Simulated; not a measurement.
# Pd8Pb4Tl4, PBE: a self-consistent calculation at fixed positions

Program: an electronic-structure code (development build), plane waves with its own PAW datasets. The cell is a known structure type with other elements put in, then strained and with its atoms displaced. It was generated, and needn't be a real material.

## Input

Lengths are in Å, energies in eV and positions fractional. Keys for the starting density, mixing and convergence are left out.

```yaml
crystal:
  lattice:
    - [3.724392, 4.454828, -0.0447]
    - [3.619355, -4.368315, -0.07934]
    - [0.182763, -0.042038, -10.160285]
  atoms:
    - { symbol: Pd, position: [0.025017, 0.062166, 0.722551] }
    - { symbol: Pd, position: [0.916929, 0.934364, 0.208805] }
    - { symbol: Pd, position: [0.7125, 0.671599, 0.724466] }
    - { symbol: Pd, position: [0.333454, 0.341378, 0.218178] }
    - { symbol: Pd, position: [0.378787, 0.885403, 0.551249] }
    - { symbol: Pd, position: [0.70628, 0.201962, 0.064471] }
    - { symbol: Pd, position: [0.158054, 0.59981, 0.09064] }
    - { symbol: Pd, position: [0.840612, 0.293438, 0.545673] }
    - { symbol: Pb, position: [0.116482, 0.113881, 0.016845] }
    - { symbol: Pb, position: [0.8795, 0.868488, 0.484926] }
    - { symbol: Pb, position: [0.579621, 0.637813, 0.990726] }
    - { symbol: Pb, position: [0.356761, 0.392968, 0.513979] }
    - { symbol: Tl, position: [0.338753, 0.896174, 0.292492] }
    - { symbol: Tl, position: [0.643271, 0.156395, 0.783202] }
    - { symbol: Tl, position: [0.16252, 0.574013, 0.790696] }
    - { symbol: Tl, position: [0.85984, 0.386229, 0.300607] }
kpoints:
  mp_grid: { grid: [3, 3, 2], shift: [0.0, 0.5, 0.0] }
magnetization:
  spin_polarized: false
scf:
  occupations: { method: fermi_dirac }
  lower_state_search: "off"
hamiltonian:
  pseudopotentials: { kind: paw }
  xc: pbe
basis:
  ecutwfc: 420
```

## Result

- Free energy: -149183.2627 eV per cell, -9323.9539 eV per atom (its zero depends on the PAW datasets)
- Energy extrapolated to zero smearing: -149183.1423 eV per cell
- Valence electrons: 252
- k-points at the start of the run: 10
- Spin: not polarised

Electrons near each atom are the smooth valence density's integral over a sphere (radii in Å: Pd 1.40, Pb 1.40, Tl 1.40). The spheres may overlap, only waves up to 11 Å⁻¹ are summed, and the values aren't ionic charges.

| Atom | Electrons |
|---|---|
| Pd 1 | 17.47 |
| Pd 2 | 17.58 |
| Pd 3 | 17.32 |
| Pd 4 | 17.55 |
| Pd 5 | 17.27 |
| Pd 6 | 17.40 |
| Pd 7 | 17.55 |
| Pd 8 | 17.51 |
| Pb 9 | 12.31 |
| Pb 10 | 12.16 |
| Pb 11 | 12.07 |
| Pb 12 | 12.01 |
| Tl 13 | 11.43 |
| Tl 14 | 11.44 |
| Tl 15 | 11.28 |
| Tl 16 | 11.43 |

Long-wave Fourier components of the smooth valence density, as its integral over the cell times exp(-iG·r), in electrons:

| h k l | d, Å | Re | Im |
|---|---|---|---|
| 0 0 1 | 10.155 | -1.80 | -5.65 |
| 1 0 0 | 5.709 | 18.9 | 6.67 |
| 0 1 0 | 5.576 | 9.39 | -11.7 |
| 0 0 2 | 5.078 | -6.37 | -46.7 |
| 1 0 1 | 5.023 | -16.7 | -6.63 |
| 0 1 1 | 4.956 | -21.6 | -1.35 |
| 1 0 -1 | 4.931 | 21.6 | -1.23 |
| 0 1 -1 | 4.823 | -0.51 | -5.87 |
| 1 -1 0 | 4.410 | 4.68 | 15.6 |
| 1 -1 -1 | 4.058 | 9.38 | 2.02 |
| 1 -1 1 | 4.033 | 0.59 | 9.65 |
| 1 0 2 | 3.836 | -16.5 | -8.64 |
| 0 1 2 | 3.816 | -11.2 | -9.43 |
| 1 0 -2 | 3.754 | -12.9 | 7.45 |

This state isn't known to be the ground state.
